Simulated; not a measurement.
# O4Se4TiGd4, PBE: a self-consistent calculation at fixed positions

Program: an electronic-structure code (development build), plane waves with its own PAW datasets. The cell matches entry 1525993 of the Crystallography Open Database, at 1.007 times its volume per atom.

## Input

Lengths are in Å, energies in eV and positions fractional. Keys for the starting density, mixing and convergence are left out.

```yaml
crystal:
  lattice:
    - [0.0, 3.769235, 0.0]
    - [7.911184, -1.884617, 0.0]
    - [-3.428781, 1.884617, -8.585357]
  atoms:
    - { symbol: O, position: [0.3163, 0.0413, 0.4087] }
    - { symbol: O, position: [0.6837, 0.9587, 0.5913] }
    - { symbol: Se, position: [0.62365, 0.2313, 0.984] }
    - { symbol: Se, position: [0.37635, 0.7687, 0.016] }
    - { symbol: Se, position: [0.11553, 0.59926, 0.3682] }
    - { symbol: Se, position: [0.88447, 0.40074, 0.6318] }
    - { symbol: Ti, position: [0.0, 0.0, 0.0] }
    - { symbol: Gd, position: [0.47535, 0.28148, 0.33078] }
    - { symbol: Gd, position: [0.52465, 0.71852, 0.66922] }
    - { symbol: O, position: [0.949, 0.1179, 0.2199] }
    - { symbol: O, position: [0.051, 0.8821, 0.7801] }
    - { symbol: Gd, position: [0.77623, 0.87726, 0.3248] }
    - { symbol: Gd, position: [0.22377, 0.12274, 0.6752] }
kpoints:
  mp_grid: { grid: [5, 3, 2], shift: [0.0, 0.0, 0.0] }
magnetization:
  spin_polarized: false
scf:
  occupations: { method: fermi_dirac }
  lower_state_search: "off"
hamiltonian:
  pseudopotentials: { kind: paw }
  xc: pbe
basis:
  ecutwfc: 420
```

## Result

- Free energy: -63968.9136 eV per cell, -4920.6857 eV per atom (its zero depends on the PAW datasets)
- Energy extrapolated to zero smearing: -63967.3408 eV per cell
- Valence electrons: 172
- k-points at the start of the run: 16
- Spin: not polarised

Electrons near each atom are the smooth valence density's integral over a sphere (radii in Å: O 0.95, Se 1.40, Ti 1.40, Gd 1.40). The spheres may overlap, only waves up to 11 Å⁻¹ are summed, and the values aren't ionic charges.

| Atom | Electrons |
|---|---|
| O 1 | 5.70 |
| O 2 | 5.70 |
| Se 3 | 15.03 |
| Se 4 | 15.03 |
| Se 5 | 15.04 |
| Se 6 | 15.04 |
| Ti 7 | 11.35 |
| Gd 8 | 15.89 |
| Gd 9 | 15.89 |
| O 10 | 5.73 |
| O 11 | 5.73 |
| Gd 12 | 15.90 |
| Gd 13 | 15.90 |

Long-wave Fourier components of the smooth valence density, as its integral over the cell times exp(-iG·r), in electrons:

| h k l | d, Å | Re | Im |
|---|---|---|---|
| 0 0 1 | 8.585 | -17.9 | 0.00 |
| 0 1 0 | 7.347 | 26.4 | 0.00 |
| 0 1 -1 | 7.013 | 16.3 | 0.00 |
| 0 1 1 | 4.775 | 12.8 | 0.00 |
| 0 1 -2 | 4.505 | 5.41 | 0.00 |
| 0 0 2 | 4.293 | -2.72 | 0.00 |
| 0 2 -1 | 3.948 | -18.9 | 0.00 |
| 0 2 0 | 3.674 | -19.8 | 0.00 |
| 1 -1 1 | 3.640 | -5.47 | 0.00 |
| 1 0 0 | 3.640 | -5.47 | 0.00 |
| 0 2 -2 | 3.506 | 0.54 | 0.00 |
| 1 0 1 | 3.506 | -4.13 | 0.00 |
| 1 -1 0 | 3.506 | -4.13 | 0.00 |
| 0 1 2 | 3.222 | -0.97 | 0.00 |

This state isn't known to be the ground state.
